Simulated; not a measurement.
# Eu2Lu2Ag2Te6, a composed functional: a self-consistent calculation at fixed positions

Program: an electronic-structure code (development build), plane waves with its own PAW datasets. The cell is a known structure type with other elements put in, then strained and with its atoms displaced. It was generated, and needn't be a real material.

## Input

Lengths are in Å, energies in eV and positions fractional. Keys for the starting density, mixing and convergence are left out.

```yaml
crystal:
  lattice:
    - [4.428164, -0.06201, -0.081328]
    - [2.317253, -7.199386, 0.094885]
    - [0.210577, 0.210945, -11.522016]
  atoms:
    - { symbol: Eu, position: [0.820583, 0.450754, 0.734011] }
    - { symbol: Eu, position: [0.230826, 0.479552, 0.249992] }
    - { symbol: Lu, position: [0.950523, 0.992988, 0.011263] }
    - { symbol: Lu, position: [0.956321, 0.029854, 0.505411] }
    - { symbol: Ag, position: [0.485378, 0.066193, 0.752226] }
    - { symbol: Ag, position: [0.532901, 0.933203, 0.264816] }
    - { symbol: Te, position: [0.070286, 0.847037, 0.73969] }
    - { symbol: Te, position: [0.933915, 0.145531, 0.281063] }
    - { symbol: Te, position: [0.4253, 0.26196, 0.933339] }
    - { symbol: Te, position: [0.589399, 0.712406, 0.445075] }
    - { symbol: Te, position: [0.614315, 0.716916, 0.047149] }
    - { symbol: Te, position: [0.372363, 0.296397, 0.556003] }
kpoints:
  mp_grid: { grid: [4, 3, 2], shift: [0.0, 0.5, 0.0] }
magnetization:
  spin_polarized: false
scf:
  occupations: { method: fermi_dirac }
  lower_state_search: "off"
hamiltonian:
  pseudopotentials: { kind: paw }
  xc:
    exchange: { pbe: { weight: 1.0, kappa: 0.871, mu: 0.2033 } }
    correlation: lda
basis:
  ecutwfc: 420
```

## Result

- Free energy: -104651.3792 eV per cell, -8720.9483 eV per atom (its zero depends on the PAW datasets)
- Energy extrapolated to zero smearing: -104650.9895 eV per cell
- Valence electrons: 218
- k-points at the start of the run: 14
- Spin: not polarised

Electrons near each atom are the smooth valence density's integral over a sphere (radii in Å: Eu 1.40, Lu 1.40, Ag 1.40, Te 1.40). The spheres may overlap, only waves up to 11 Å⁻¹ are summed, and the values aren't ionic charges.

| Atom | Electrons |
|---|---|
| Eu 1 | 14.74 |
| Eu 2 | 14.71 |
| Lu 3 | 22.80 |
| Lu 4 | 22.90 |
| Ag 5 | 18.31 |
| Ag 6 | 18.20 |
| Te 7 | 14.30 |
| Te 8 | 14.40 |
| Te 9 | 14.37 |
| Te 10 | 14.24 |
| Te 11 | 14.23 |
| Te 12 | 14.34 |

Long-wave Fourier components of the smooth valence density, as its integral over the cell times exp(-iG·r), in electrons:

| h k l | d, Å | Re | Im |
|---|---|---|---|
| 0 0 1 | 11.510 | -7.26 | 1.26 |
| 0 1 0 | 7.162 | 53.9 | -9.24 |
| 0 1 -1 | 6.188 | -11.8 | 6.68 |
| 0 1 1 | 5.980 | 14.5 | 5.97 |
| 0 0 2 | 5.755 | -2.03 | 2.02 |
| 0 1 -2 | 4.572 | 11.0 | -0.75 |
| 0 1 2 | 4.405 | 18.3 | 7.88 |
| 1 1 0 | 4.263 | 5.53 | 10.1 |
| 1 0 0 | 4.193 | -1.45 | 12.2 |
| 1 1 1 | 4.030 | -13.5 | 8.71 |
| 1 0 1 | 4.000 | -2.19 | 4.90 |
| 1 1 -1 | 3.966 | 6.91 | 8.01 |
| 1 0 -1 | 3.882 | -4.63 | 1.58 |
| 0 0 3 | 3.837 | 14.4 | -1.66 |

This state isn't known to be the ground state.
